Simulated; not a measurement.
# TbHg, r2SCAN: a self-consistent calculation at fixed positions

Program: an electronic-structure code (development build), plane waves with its own PAW datasets. The cell is a known structure type with other elements put in, at an estimated volume. It was generated, and needn't be a real material.

## Input

Lengths are in Å, energies in eV and positions fractional. Keys for the starting density, mixing and convergence are left out.

```yaml
crystal:
  lattice:
    - [3.760565, 0.0, 0.0]
    - [0.0, 3.760565, 0.0]
    - [0.0, 0.0, 3.760565]
  atoms:
    - { symbol: Tb, position: [0.5, 0.5, 0.5] }
    - { symbol: Hg, position: [0.0, 0.0, 0.0] }
kpoints:
  mp_grid: { grid: [5, 5, 5], shift: [0.5, 0.5, 0.5] }
magnetization:
  spin_polarized: false
scf:
  occupations: { method: fermi_dirac }
  lower_state_search: standard
hamiltonian:
  pseudopotentials: { kind: paw }
  xc: r2scan
basis:
  ecutwfc: 500
```

## Result

- Free energy: -23780.4605 eV per cell, -11890.2303 eV per atom (its zero depends on the PAW datasets)
- Energy extrapolated to zero smearing: -23780.3840 eV per cell
- Valence electrons: 39
- k-points at the start of the run: 63 (the crystal's symmetry wasn't imposed)
- Spin: not polarised

Electrons near each atom are the smooth valence density's integral over a sphere (radii in Å: Tb 1.40, Hg 1.40). The spheres may overlap, only waves up to 11 Å⁻¹ are summed, and the values aren't ionic charges.

| Atom | Electrons |
|---|---|
| Tb 1 | 16.75 |
| Hg 2 | 18.69 |

Long-wave Fourier components of the smooth valence density, as its integral over the cell times exp(-iG·r), in electrons:

| h k l | d, Å | Re | Im |
|---|---|---|---|
| 0 0 1 | 3.761 | 1.28 | 0.00 |
| 0 1 0 | 3.761 | 1.28 | 0.00 |
| 1 0 0 | 3.761 | 1.28 | 0.00 |
| 0 1 1 | 2.659 | 21.7 | 0.00 |
| 0 1 -1 | 2.659 | 21.7 | 0.00 |
| 1 0 1 | 2.659 | 21.7 | 0.00 |
| 1 0 -1 | 2.659 | 21.7 | 0.00 |
| 1 1 0 | 2.659 | 21.7 | 0.00 |
| 1 -1 0 | 2.659 | 21.7 | 0.00 |
| 0 0 2 | 1.880 | 14.0 | 0.00 |
| 0 2 0 | 1.880 | 14.0 | 0.00 |
| 2 0 0 | 1.880 | 14.0 | 0.00 |
| 0 1 2 | 1.682 | -0.30 | 0.00 |
| 0 1 -2 | 1.682 | -0.30 | 0.00 |

This state isn't known to be the ground state.
